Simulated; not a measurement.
# Cu3NbS4, PBEsol with spin-orbit coupling: a self-consistent calculation at fixed positions

Program: an electronic-structure code (development build), plane waves with its own PAW datasets. The cell matches entry 2206580 of the Crystallography Open Database, at 1.035 times its volume per atom.

## Input

Lengths are in Å, energies in eV and positions fractional. Keys for the starting density, mixing and convergence are left out.

```yaml
crystal:
  lattice:
    - [5.563807, 0.0, 0.0]
    - [0.0, 5.563807, 0.0]
    - [0.0, 0.0, 5.563807]
  atoms:
    - { symbol: Cu, position: [0.5, 0.0, 0.0], spin: 1, spin_axis: [0.0, 0.0, 1.0] }
    - { symbol: Cu, position: [0.0, 0.5, 0.0], spin: 1, spin_axis: [0.0, 0.0, 1.0] }
    - { symbol: Cu, position: [0.0, 0.0, 0.5], spin: 1, spin_axis: [0.0, 0.0, 1.0] }
    - { symbol: Nb, position: [0.0, 0.0, 0.0], spin: 1, spin_axis: [0.0, 0.0, 1.0] }
    - { symbol: S, position: [0.2426, 0.2426, 0.2426] }
    - { symbol: S, position: [0.2426, 0.7574, 0.7574] }
    - { symbol: S, position: [0.7574, 0.7574, 0.2426] }
    - { symbol: S, position: [0.7574, 0.2426, 0.7574] }
kpoints:
  mp_grid: { grid: [3, 3, 3], shift: [0.0, 0.0, 0.0] }
magnetization:
  noncollinear: true
  spin_orbit: true
scf:
  occupations: { method: fermi_dirac, width: 0.011 }
hamiltonian:
  pseudopotentials: { kind: paw_fr }
  xc: pbesol
basis:
  ecutwfc: 420
```

## Result

- Free energy: -27808.1598 eV per cell, -3476.0200 eV per atom (its zero depends on the PAW datasets)
- Energy extrapolated to zero smearing: -27808.1598 eV per cell
- Valence electrons: 94
- k-points at the start of the run: 7
- Spin: spinor wavefunctions, with every site's spin moment under 0.01 μB

Electrons near each atom are the smooth valence density's integral over a sphere (radii in Å: Cu 1.40, Nb 1.40, S 1.32). The spheres may overlap, only waves up to 11 Å⁻¹ are summed, and the values aren't ionic charges.

| Atom | Electrons |
|---|---|
| Cu 1 | 18.63 |
| Cu 2 | 18.63 |
| Cu 3 | 18.63 |
| Nb 4 | 11.66 |
| S 5 | 5.39 |
| S 6 | 5.39 |
| S 7 | 5.39 |
| S 8 | 5.39 |

Long-wave Fourier components of the smooth valence density, as its integral over the cell times exp(-iG·r), in electrons:

| h k l | d, Å | Re | Im |
|---|---|---|---|
| 0 0 1 | 5.564 | 28.7 | 0.00 |
| 0 1 0 | 5.564 | 28.7 | 0.00 |
| 1 0 0 | 5.564 | 28.7 | 0.00 |
| 0 1 1 | 3.934 | -7.40 | 0.00 |
| 0 1 -1 | 3.934 | -7.40 | 0.00 |
| 1 0 1 | 3.934 | -7.40 | 0.00 |
| 1 0 -1 | 3.934 | -7.40 | 0.00 |
| 1 1 0 | 3.934 | -7.40 | 0.00 |
| 1 -1 0 | 3.934 | -7.40 | 0.00 |
| 1 1 1 | 3.212 | -37.6 | 11.5 |
| 1 1 -1 | 3.212 | -37.6 | -11.5 |
| 1 -1 1 | 3.212 | -37.6 | -11.5 |
| 1 -1 -1 | 3.212 | -37.6 | 11.5 |
| 0 0 2 | 2.782 | 39.4 | 0.00 |

This state isn't known to be the ground state.
